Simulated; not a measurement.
# O8PrCu4Ba2, r2SCAN: a self-consistent calculation at fixed positions

Program: an electronic-structure code (development build), plane waves with its own PAW datasets. The cell is a slab in vacuum. It was generated, and needn't be a real material.

## Input

Lengths are in Å, energies in eV and positions fractional. Keys for the starting density, mixing and convergence are left out.

```yaml
crystal:
  lattice:
    - [14.491591, 0.0, 0.0]
    - [-0.534123, -3.91598, 0.0]
    - [0.0, 0.0, 19.8876575]
  atoms:
    - { symbol: O, position: [0.064386, 0.033353, 0.51868484] }
    - { symbol: O, position: [0.861643, 0.926802, 0.47945296] }
    - { symbol: Pr, position: [0.964187, 0.480094, 0.49973629] }
    - { symbol: Cu, position: [0.392537, 0.187098, 0.4829657] }
    - { symbol: Cu, position: [0.527629, 0.750267, 0.51328942] }
    - { symbol: Cu, position: [0.121405, 0.050327, 0.42740076] }
    - { symbol: Cu, position: [0.805086, 0.908969, 0.57135322] }
    - { symbol: O, position: [0.401506, 0.705313, 0.48583951] }
    - { symbol: O, position: [0.52198, 0.254706, 0.50894316] }
    - { symbol: O, position: [0.10271, 0.546774, 0.42795493] }
    - { symbol: O, position: [0.824231, 0.41784, 0.57259924] }
    - { symbol: O, position: [0.269817, 0.145755, 0.45940234] }
    - { symbol: O, position: [0.65466, 0.825824, 0.54287691] }
    - { symbol: Ba, position: [0.216626, 0.602627, 0.55259754] }
    - { symbol: Ba, position: [0.710693, 0.365396, 0.44739563] }
kpoints:
  mp_grid: { grid: [2, 5, 1], shift: [0.5, 0.5, 0.0] }
magnetization:
  spin_polarized: false
scf:
  occupations: { method: fermi_dirac }
hamiltonian:
  pseudopotentials: { kind: paw }
  xc: r2scan
efield:
  axis: 3
  dipole_correction: true
  amplitude: -0.257
basis:
  ecutwfc: 500
```

## Result

- Free energy: -49948.3914 eV per cell, -3329.8928 eV per atom (its zero depends on the PAW datasets)
- Energy extrapolated to zero smearing: -49948.1570 eV per cell
- Valence electrons: 157
- k-points at the start of the run: 5
- Spin: not polarised

Electrons near each atom are the smooth valence density's integral over a sphere (radii in Å: O 0.95, Pr 1.40, Cu 1.40, Ba 1.40). The spheres may overlap, only waves up to 11 Å⁻¹ are summed, and the values aren't ionic charges.

| Atom | Electrons |
|---|---|
| O 1 | 5.61 |
| O 2 | 5.61 |
| Pr 3 | 10.28 |
| Cu 4 | 19.15 |
| Cu 5 | 19.02 |
| Cu 6 | 18.57 |
| Cu 7 | 18.57 |
| O 8 | 5.62 |
| O 9 | 5.61 |
| O 10 | 5.59 |
| O 11 | 5.59 |
| O 12 | 5.57 |
| O 13 | 5.53 |
| Ba 14 | 7.30 |
| Ba 15 | 7.30 |

Long-wave Fourier components of the smooth valence density, as the integral over the cell of the density times exp(-iG·r), in electrons:

| h k l | d, Å | Re | Im |
|---|---|---|---|
| 0 0 1 | 19.888 | -149 | -0.66 |
| 1 0 0 | 14.359 | 0.40 | -0.78 |
| 1 0 1 | 11.642 | -13.5 | -1.97 |
| 1 0 -1 | 11.642 | 18.0 | 4.68 |
| 0 0 2 | 9.944 | 126 | 1.28 |
| 1 0 2 | 8.175 | 18.7 | 2.96 |
| 1 0 -2 | 8.175 | -37.6 | -8.77 |
| 2 0 0 | 7.179 | 4.33 | 3.22 |
| 2 0 1 | 6.753 | -18.0 | -10.4 |
| 2 0 -1 | 6.753 | 4.60 | 1.59 |
| 0 0 3 | 6.629 | -93.4 | -1.80 |
| 1 0 3 | 6.019 | -15.8 | -2.05 |
| 1 0 -3 | 6.019 | 53.9 | 12.0 |
| 2 0 2 | 5.821 | 32.0 | 17.7 |

This state isn't known to be the ground state. Spin polarisation was switched off, and a magnetic state may lie much lower.
